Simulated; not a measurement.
# CaB6Sn2Te2Au2, PBE: a self-consistent calculation at fixed positions

Program: an electronic-structure code (development build), plane waves with its own PAW datasets. The cell is a stack of two films. It was generated, and needn't be a real material.

## Input

Lengths are in Å, energies in eV and positions fractional. Keys for the starting density, mixing and convergence are left out.

```yaml
crystal:
  lattice:
    - [4.510378, -0.026849, -0.015559]
    - [-0.026849, 4.496608, 0.008597]
    - [-0.042963, 0.023738, 12.648177]
  atoms:
    - { symbol: Ca, position: [0.567175, 0.841127, 0.189153] }
    - { symbol: B, position: [0.36513, 0.32788, 0.035099] }
    - { symbol: B, position: [0.771467, 0.323522, 0.044154] }
    - { symbol: B, position: [0.073051, 0.619962, 0.040371] }
    - { symbol: B, position: [0.077886, 0.04185, 0.038943] }
    - { symbol: B, position: [0.081184, 0.336823, 0.11445] }
    - { symbol: B, position: [0.068022, 0.319642, 0.243836] }
    - { symbol: Sn, position: [0.417294, 0.899413, 0.404994] }
    - { symbol: Sn, position: [0.879949, 0.342895, 0.740105] }
    - { symbol: Te, position: [0.883173, 0.385542, 0.413222] }
    - { symbol: Te, position: [0.372635, 0.885781, 0.728672] }
    - { symbol: Au, position: [0.396614, 0.398557, 0.561028] }
    - { symbol: Au, position: [0.884065, 0.895895, 0.896922] }
kpoints:
  mp_grid: { grid: [4, 4, 2], shift: [0.0, 0.5, 0.5] }
magnetization:
  spin_polarized: false
scf:
  occupations: { method: fermi_dirac }
  lower_state_search: "off"
hamiltonian:
  pseudopotentials: { kind: paw }
  xc: pbe
basis:
  ecutwfc: 420
```

## Result

- Free energy: -55054.8247 eV per cell, -4234.9865 eV per atom (its zero depends on the PAW datasets)
- Energy extrapolated to zero smearing: -55054.7531 eV per cell
- Valence electrons: 126
- k-points at the start of the run: 16
- Spin: not polarised

Electrons near each atom are the smooth valence density's integral over a sphere (radii in Å: Ca 1.40, B 1.15, Sn 1.40, Te 1.40, Au 1.40). The spheres may overlap, only waves up to 11 Å⁻¹ are summed, and the values aren't ionic charges.

| Atom | Electrons |
|---|---|
| Ca 1 | 8.38 |
| B 2 | 3.07 |
| B 3 | 2.99 |
| B 4 | 3.14 |
| B 5 | 3.28 |
| B 6 | 4.01 |
| B 7 | 2.63 |
| Sn 8 | 12.18 |
| Sn 9 | 12.10 |
| Te 10 | 14.10 |
| Te 11 | 14.02 |
| Au 12 | 17.78 |
| Au 13 | 17.88 |

Long-wave Fourier components of the smooth valence density, as its integral over the cell times exp(-iG·r), in electrons:

| h k l | d, Å | Re | Im |
|---|---|---|---|
| 0 0 1 | 12.648 | -12.6 | 14.7 |
| 0 0 2 | 6.324 | 2.95 | 9.50 |
| 1 0 0 | 4.510 | -1.98 | 1.77 |
| 0 1 0 | 4.496 | 3.09 | -2.90 |
| 1 0 -1 | 4.257 | 20.7 | 8.86 |
| 0 1 1 | 4.242 | 19.3 | 18.7 |
| 1 0 1 | 4.239 | 22.6 | 17.3 |
| 0 1 -1 | 4.232 | 19.6 | 10.4 |
| 0 0 3 | 4.216 | -3.64 | -17.9 |
| 1 0 -2 | 3.684 | 18.3 | -22.3 |
| 0 1 2 | 3.671 | -22.2 | 6.82 |
| 1 0 2 | 3.660 | -16.4 | 16.0 |
| 0 1 -2 | 3.658 | -1.17 | -24.0 |
| 1 -1 0 | 3.203 | -12.8 | 10.2 |

This state isn't known to be the ground state.
